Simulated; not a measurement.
# BaNd2CoO5, a composed functional +U: a self-consistent calculation at fixed positions

Program: an electronic-structure code (development build), plane waves with its own PAW datasets. The cell matches entry 2002439 of the Crystallography Open Database, at 1.025 times its volume per atom.

## Input

Lengths are in Å, energies in eV and positions fractional. Keys for the starting density, mixing and convergence are left out.

```yaml
crystal:
  lattice:
    - [-1.91954841, 3.00231888, 5.94818046]
    - [1.91954841, -3.00231888, 5.94818046]
    - [1.91954841, 3.00231888, -5.94818046]
  atoms:
    - { symbol: Ba, position: [0.0, 0.0, 0.0] }
    - { symbol: Nd, position: [0.7031, 0.2031, 0.5], spin: 3.0 }
    - { symbol: Nd, position: [0.2969, 0.7969, 0.5], spin: 3.0 }
    - { symbol: Co, position: [0.5, 0.5, 0.0], spin: 3.0 }
    - { symbol: O, position: [0.5, 0.0, 0.5] }
    - { symbol: O, position: [0.11, 0.354, 0.756] }
    - { symbol: O, position: [0.598, 0.354, 0.244] }
    - { symbol: O, position: [0.89, 0.646, 0.244] }
    - { symbol: O, position: [0.402, 0.646, 0.756] }
  symmetry: { detect: false, time_reversal: true }
kpoints:
  mp_grid: { grid: [4, 5, 6], shift: [0.0, 0.5, 0.0] }
magnetization:
  spin_polarized: true
scf:
  occupations: { method: fermi_dirac }
  lower_state_search: "off"
hamiltonian:
  pseudopotentials: { kind: paw }
  xc:
    exchange: { pbe: { weight: 1.0, kappa: 0.673, mu: 0.2618 } }
    correlation: { pbesol: 1.0 }
  hubbard:
    projectors: all-electron-ortho-atomic
    sites: [{ species: Nd, l: f, u_eff: 4.62 }]
basis:
  ecutwfc: 420
```

## Result

- Free energy: -28770.4381 eV per cell, -3196.7153 eV per atom (its zero depends on the PAW datasets)
- Energy extrapolated to zero smearing: -28770.4020 eV per cell
- Valence electrons: 85
- k-points at the start of the run: 62
- Spin: collinear
- Total spin moment of the cell: about 8.5 μB

Electrons near each atom are the smooth valence density's integral over a sphere (radii in Å: Ba 1.40, Nd 1.40, Co 1.39, O 0.95). The spheres may overlap, only waves up to 11 Å⁻¹ are summed, and the values aren't ionic charges. The spin moments are the program's own, from other spheres that don't overlap.

| Atom | Electrons | Spin moment, μB |
|---|---|---|
| Ba 1 | 7.33 | 0.00 |
| Nd 2 | 11.54 | 2.89 |
| Nd 3 | 11.54 | 2.89 |
| Co 4 | 16.76 | 2.02 |
| O 5 | 5.74 | 0.11 |
| O 6 | 5.64 | 0.03 |
| O 7 | 5.64 | 0.03 |
| O 8 | 5.64 | 0.03 |
| O 9 | 5.64 | 0.03 |

Long-wave Fourier components of the smooth valence density, as its integral over the cell times exp(-iG·r), in electrons:

| h k l | d, Å | Re | Im |
|---|---|---|---|
| 1 1 -1 | 5.948 | 4.04 | 0.00 |
| 1 0 0 | 5.361 | -20.7 | 0.00 |
| 0 1 -1 | 5.361 | -20.7 | 0.00 |
| 1 0 -1 | 3.654 | -11.6 | 0.00 |
| 0 1 0 | 3.654 | -11.6 | 0.00 |
| 1 2 -2 | 3.309 | -1.73 | 0.00 |
| 2 1 -1 | 3.309 | -1.73 | 0.00 |
| 0 0 1 | 3.235 | -1.64 | -0.01 |
| 1 -1 0 | 3.235 | -1.64 | 0.01 |
| 1 -1 1 | 3.002 | 15.3 | 0.00 |
| 2 2 -2 | 2.974 | 9.60 | 0.00 |
| 0 2 -1 | 2.842 | 21.0 | 0.00 |
| 1 1 0 | 2.842 | 21.0 | 0.01 |
| 1 1 -2 | 2.842 | 21.0 | 0.00 |

This state isn't known to be the ground state. An open f shell has many self-consistent states, and a run often ends in a higher one.
